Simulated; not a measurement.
# Au5Sr, a composed functional: a self-consistent calculation at fixed positions

Program: an electronic-structure code (development build), plane waves with its own PAW datasets. The cell is a known structure type with other elements put in, at an estimated volume. It was generated, and needn't be a real material.

## Input

Lengths are in Å, energies in eV and positions fractional. Keys for the starting density, mixing and convergence are left out.

```yaml
crystal:
  lattice:
    - [2.844508, 4.926829, 0.0]
    - [-2.844508, 4.926829, 0.0]
    - [0.0, 0.0, 4.642893]
  atoms:
    - { symbol: Au, position: [0.3333, 0.3334, 0.0] }
    - { symbol: Au, position: [0.6666, 0.6667, 0.0] }
    - { symbol: Au, position: [0.5, 0.5, 0.5] }
    - { symbol: Au, position: [0.5, 0.0, 0.5] }
    - { symbol: Au, position: [0.0, 0.5, 0.5] }
    - { symbol: Sr, position: [0.0, 0.0, 0.0] }
kpoints:
  mp_grid: { grid: [4, 4, 4], shift: [0.0, 0.0, 0.0] }
magnetization:
  spin_polarized: false
scf:
  occupations: { method: fermi_dirac }
  lower_state_search: "off"
hamiltonian:
  pseudopotentials: { kind: paw }
  xc: { exchange: { pbe: 0.49, b88: 0.51 }, correlation: lda }
basis:
  ecutwfc: 420
```

## Result

- Free energy: -69912.9561 eV per cell, -11652.1594 eV per atom (its zero depends on the PAW datasets)
- Energy extrapolated to zero smearing: -69912.9129 eV per cell
- Valence electrons: 105
- k-points at the start of the run: 21
- Spin: not polarised

Electrons near each atom are the smooth valence density's integral over a sphere (radii in Å: Au 1.40, Sr 1.40). The spheres may overlap, only waves up to 11 Å⁻¹ are summed, and the values aren't ionic charges.

| Atom | Electrons |
|---|---|
| Au 1 | 17.90 |
| Au 2 | 17.90 |
| Au 3 | 17.90 |
| Au 4 | 17.90 |
| Au 5 | 17.90 |
| Sr 6 | 7.99 |

Long-wave Fourier components of the smooth valence density, as its integral over the cell times exp(-iG·r), in electrons:

| h k l | d, Å | Re | Im |
|---|---|---|---|
| 0 1 0 | 4.927 | -24.5 | 0.00 |
| 1 0 0 | 4.927 | -24.5 | 0.00 |
| 1 1 0 | 4.927 | -24.5 | 0.00 |
| 0 0 1 | 4.643 | -8.50 | 0.00 |
| 0 1 1 | 3.379 | 5.24 | 0.00 |
| 0 1 -1 | 3.379 | 5.24 | 0.00 |
| 1 0 1 | 3.379 | 5.24 | 0.00 |
| 1 0 -1 | 3.379 | 5.24 | 0.00 |
| 1 1 1 | 3.379 | 5.24 | 0.00 |
| 1 1 -1 | 3.379 | 5.24 | 0.00 |
| 1 -1 0 | 2.845 | 15.4 | 0.01 |
| 1 2 0 | 2.845 | 15.4 | -0.01 |
| 2 1 0 | 2.845 | 15.4 | 0.01 |
| 0 2 0 | 2.463 | 22.6 | 0.01 |

This state isn't known to be the ground state.
